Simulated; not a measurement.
# In2Ge4Pr4, PBE: a self-consistent calculation at fixed positions

Program: an electronic-structure code (development build), plane waves with its own PAW datasets. The cell is strained, with displaced atoms. It was generated, and needn't be a real material.

## Input

Lengths are in Å, energies in eV and positions fractional. Keys for the starting density, mixing and convergence are left out.

```yaml
crystal:
  lattice:
    - [7.729301, -0.025451, 0.165835]
    - [-0.025451, 7.188715, -0.042988]
    - [0.095707, -0.02481, 4.385061]
  atoms:
    - { symbol: In, position: [0.017199, 0.96911, 0.995981] }
    - { symbol: In, position: [0.471115, 0.51314, 0.021719] }
    - { symbol: Ge, position: [0.381808, 0.876617, 0.991474] }
    - { symbol: Ge, position: [0.113617, 0.380401, 0.01977] }
    - { symbol: Ge, position: [0.615433, 0.111828, 0.976135] }
    - { symbol: Ge, position: [0.892665, 0.619112, 0.0073] }
    - { symbol: Pr, position: [0.157572, 0.670039, 0.441432] }
    - { symbol: Pr, position: [0.32596, 0.199268, 0.485176] }
    - { symbol: Pr, position: [0.825731, 0.342558, 0.519253] }
    - { symbol: Pr, position: [0.658163, 0.825941, 0.513988] }
kpoints:
  mp_grid: { grid: [3, 3, 4], shift: [0.0, 0.5, 0.0] }
magnetization:
  spin_polarized: false
scf:
  occupations: { method: fermi_dirac }
  lower_state_search: "off"
hamiltonian:
  pseudopotentials: { kind: paw }
  xc: pbe
basis:
  ecutwfc: 420
```

## Result

- Free energy: -56117.6386 eV per cell, -5611.7639 eV per atom (its zero depends on the PAW datasets)
- Energy extrapolated to zero smearing: -56116.7631 eV per cell
- Valence electrons: 134
- k-points at the start of the run: 19
- Spin: not polarised

Electrons near each atom are the smooth valence density's integral over a sphere (radii in Å: In 1.40, Ge 1.40, Pr 1.40). The spheres may overlap, only waves up to 11 Å⁻¹ are summed, and the values aren't ionic charges.

| Atom | Electrons |
|---|---|
| In 1 | 11.49 |
| In 2 | 11.52 |
| Ge 3 | 13.12 |
| Ge 4 | 13.16 |
| Ge 5 | 13.05 |
| Ge 6 | 13.18 |
| Pr 7 | 10.52 |
| Pr 8 | 10.45 |
| Pr 9 | 10.44 |
| Pr 10 | 10.44 |

Long-wave Fourier components of the smooth valence density, as its integral over the cell times exp(-iG·r), in electrons:

| h k l | d, Å | Re | Im |
|---|---|---|---|
| 1 0 0 | 7.724 | 0.83 | -3.96 |
| 0 1 0 | 7.188 | -2.85 | 3.66 |
| 1 -1 0 | 5.279 | -14.7 | 0.08 |
| 1 1 0 | 5.245 | -15.4 | 3.01 |
| 0 0 1 | 4.382 | 32.4 | -2.80 |
| 1 0 1 | 3.884 | -4.82 | -6.27 |
| 2 0 0 | 3.862 | 9.06 | -0.39 |
| 0 1 -1 | 3.761 | -0.27 | -1.71 |
| 1 0 -1 | 3.742 | 6.67 | -0.66 |
| 0 1 1 | 3.723 | 3.66 | 8.96 |
| 0 2 0 | 3.594 | 4.05 | 4.09 |
| 1 -1 1 | 3.436 | -2.31 | -0.99 |
| 2 -1 0 | 3.411 | 7.58 | -11.1 |
| 1 1 1 | 3.398 | 2.96 | 1.48 |

This state isn't known to be the ground state.
